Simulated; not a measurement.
# CoMg, r2SCAN: a self-consistent calculation at fixed positions

Program: an electronic-structure code (development build), plane waves with its own PAW datasets. The cell is a known structure type with other elements put in, then strained and with its atoms displaced. It was generated, and needn't be a real material.

## Input

Lengths are in Å, energies in eV and positions fractional. Keys for the starting density, mixing and convergence are left out.

```yaml
crystal:
  lattice:
    - [3.241579, 0.049645, 0.041497]
    - [0.049645, 3.180859, 0.022403]
    - [0.041497, 0.022403, 3.200182]
  atoms:
    - { symbol: Co, position: [0.01628, 0.919307, 0.060813] }
    - { symbol: Mg, position: [0.522214, 0.425892, 0.480778] }
kpoints:
  mp_grid: { grid: [6, 6, 6], shift: [0.5, 0.5, 0.0] }
magnetization:
  spin_polarized: false
scf:
  occupations: { method: gaussian, width: 0.0932 }
  lower_state_search: "off"
hamiltonian:
  pseudopotentials: { kind: paw }
  xc: r2scan
basis:
  ecutwfc: 500
```

## Result

- Free energy: -7056.6328 eV per cell, -3528.3164 eV per atom (its zero depends on the PAW datasets)
- Energy extrapolated to zero smearing: -7056.6263 eV per cell
- Valence electrons: 27
- k-points at the start of the run: 108
- Spin: not polarised

Electrons near each atom are the smooth valence density's integral over a sphere (radii in Å: Co 1.39, Mg 1.40). The spheres may overlap, only waves up to 11 Å⁻¹ are summed, and the values aren't ionic charges.

| Atom | Electrons |
|---|---|
| Co 1 | 16.33 |
| Mg 2 | 9.09 |

Long-wave Fourier components of the smooth valence density, as its integral over the cell times exp(-iG·r), in electrons:

| h k l | d, Å | Re | Im |
|---|---|---|---|
| 1 0 0 | 3.240 | 5.75 | -0.31 |
| 0 0 1 | 3.199 | 4.81 | -5.78 |
| 0 1 0 | 3.179 | 4.83 | 3.03 |
| 1 0 1 | 2.306 | 15.7 | -5.10 |
| 1 1 0 | 2.305 | 15.7 | 6.21 |
| 0 1 1 | 2.271 | 15.6 | 4.73 |
| 1 0 -1 | 2.248 | 16.0 | 1.33 |
| 0 1 -1 | 2.240 | 12.4 | 10.2 |
| 1 -1 0 | 2.235 | 13.6 | -9.47 |
| 1 1 1 | 1.895 | 4.15 | -2.20 |
| 1 1 -1 | 1.846 | 0.96 | 5.22 |
| 1 -1 1 | 1.839 | 0.06 | -4.92 |
| 1 -1 -1 | 1.825 | 4.56 | 1.61 |
| 2 0 0 | 1.620 | 12.4 | -2.95 |

This state isn't known to be the ground state.
